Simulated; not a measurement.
# Ta3B4, a composed functional: a self-consistent calculation at fixed positions

Program: an electronic-structure code (development build), plane waves with its own PAW datasets. The cell is strained, with displaced atoms. It was generated, and needn't be a real material.

## Input

Lengths are in Å, energies in eV and positions fractional. Keys for the starting density, mixing and convergence are left out.

```yaml
crystal:
  lattice:
    - [-0.028534, -0.035304, 3.105197]
    - [3.306696, 0.039873, -0.029993]
    - [1.752451, 7.035976, -1.646549]
  atoms:
    - { symbol: Ta, position: [0.50964, 0.027027, 5.9e-05] }
    - { symbol: B, position: [0.356902, 0.640017, 0.742112] }
    - { symbol: B, position: [0.639692, 0.373875, 0.258848] }
    - { symbol: Ta, position: [0.150178, 0.814277, 0.352925] }
    - { symbol: Ta, position: [0.80642, 0.172899, 0.652058] }
    - { symbol: B, position: [0.962892, 0.537708, 0.900353] }
    - { symbol: B, position: [0.067671, 0.448719, 0.107955] }
kpoints:
  mp_grid: { grid: [6, 6, 3], shift: [0.5, 0.0, 0.5] }
magnetization:
  spin_polarized: false
scf:
  occupations: { method: fermi_dirac }
  lower_state_search: "off"
hamiltonian:
  pseudopotentials: { kind: paw }
  xc: { exchange: pbe, correlation: none }
basis:
  ecutwfc: 420
```

## Result

- Free energy: -30041.2260 eV per cell, -4291.6037 eV per atom (its zero depends on the PAW datasets)
- Energy extrapolated to zero smearing: -30041.1929 eV per cell
- Valence electrons: 51
- k-points at the start of the run: 54
- Spin: not polarised

Electrons near each atom are the smooth valence density's integral over a sphere (radii in Å: Ta 1.40, B 1.15). The spheres may overlap, only waves up to 11 Å⁻¹ are summed, and the values aren't ionic charges.

| Atom | Electrons |
|---|---|
| Ta 1 | 11.80 |
| B 2 | 3.27 |
| B 3 | 3.30 |
| Ta 4 | 11.52 |
| Ta 5 | 11.52 |
| B 6 | 3.83 |
| B 7 | 3.82 |

Long-wave Fourier components of the smooth valence density, as the integral over the cell of the density times exp(-iG·r), in electrons:

| h k l | d, Å | Re | Im |
|---|---|---|---|
| 0 0 1 | 6.995 | 1.80 | 0.10 |
| 0 0 2 | 3.498 | 0.46 | 0.12 |
| 0 1 1 | 3.234 | 8.72 | -1.02 |
| 0 1 0 | 3.200 | 7.98 | -1.02 |
| 1 0 -1 | 3.045 | -0.31 | 1.07 |
| 1 0 0 | 3.016 | 0.56 | 0.98 |
| 0 1 2 | 2.728 | -5.30 | -1.22 |
| 0 1 -1 | 2.667 | -5.13 | -1.82 |
| 1 0 -2 | 2.611 | -13.1 | -1.53 |
| 1 0 1 | 2.558 | -12.6 | -1.11 |
| 0 0 3 | 2.332 | 13.0 | -0.36 |
| 1 -1 -1 | 2.283 | 4.20 | 0.81 |
| 1 1 0 | 2.243 | 4.03 | 2.53 |
| 1 -1 -2 | 2.192 | -10.1 | -0.93 |

This state isn't known to be the ground state.
